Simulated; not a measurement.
# C2H3Cl3, PBE: a self-consistent calculation at fixed positions

Program: an electronic-structure code (development build), plane waves with its own PAW datasets. The system is an isolated atom, molecule or cluster in a periodic box.

## Input

Lengths are in Å, energies in eV and positions fractional. Keys for the starting density, mixing and convergence are left out.

```yaml
crystal:
  lattice:
    - [15.027195, 0.0, 0.0]
    - [0.0, 14.171447, 0.0]
    - [0.0, 0.0, 13.965821]
  atoms:
    - { symbol: C, position: [0.514998646, 0.549678824, 0.472439837] }
    - { symbol: C, position: [0.491739123, 0.452808013, 0.476485666] }
    - { symbol: H, position: [0.473705876, 0.57415657, 0.409398036] }
    - { symbol: H, position: [0.495719259, 0.596542276, 0.528811575] }
    - { symbol: Cl, position: [0.619517826, 0.568175212, 0.42903923] }
    - { symbol: H, position: [0.517780287, 0.403457724, 0.426020104] }
    - { symbol: Cl, position: [0.527714735, 0.408172149, 0.590601964] }
    - { symbol: Cl, position: [0.380482174, 0.428935285, 0.469744071] }
kpoints:
  mp_grid: { grid: [1, 1, 1], shift: [0.0, 0.0, 0.0] }
magnetization:
  spin_polarized: false
scf:
  occupations: { method: fixed }
  lower_state_search: "off"
hamiltonian:
  pseudopotentials: { kind: paw }
  xc: pbe
basis:
  ecutwfc: 420
```

## Result

- Free energy: -3788.9807 eV per cell, -473.6226 eV per atom (its zero depends on the PAW datasets)
- Valence electrons: 32
- k-points at the start of the run: 1
- Spin: not polarised

Electrons near each atom are the smooth valence density's integral over a sphere (radii in Å: C 1.06, H 0.66, Cl 1.28). The spheres may overlap, only waves up to 11 Å⁻¹ are summed, and the values aren't ionic charges.

| Atom | Electrons |
|---|---|
| C 1 | 4.78 |
| C 2 | 4.66 |
| H 3 | 0.84 |
| H 4 | 0.89 |
| Cl 5 | 6.44 |
| H 6 | 0.91 |
| Cl 7 | 6.34 |
| Cl 8 | 6.44 |

Long-wave Fourier components of the smooth valence density, as its integral over the cell times exp(-iG·r), in electrons:

| h k l | d, Å | Re | Im |
|---|---|---|---|
| 1 0 0 | 15.027 | -27.3 | 1.31 |
| 0 1 0 | 14.171 | -27.9 | -3.37 |
| 0 0 1 | 13.966 | -28.8 | -2.49 |
| 1 1 0 | 10.310 | 20.5 | 2.09 |
| 1 -1 0 | 10.310 | 27.0 | -4.29 |
| 1 0 1 | 10.230 | 25.0 | 0.65 |
| 1 0 -1 | 10.230 | 24.0 | -2.13 |
| 0 1 1 | 9.947 | 27.7 | 5.41 |
| 0 1 -1 | 9.947 | 22.6 | 0.44 |
| 1 1 1 | 8.295 | -21.1 | -2.16 |
| 1 1 -1 | 8.295 | -15.6 | -2.03 |
| 1 -1 1 | 8.295 | -22.6 | 0.40 |
| 1 -1 -1 | 8.295 | -26.3 | 6.27 |
| 2 0 0 | 7.514 | 16.4 | -2.34 |

This state isn't known to be the ground state.
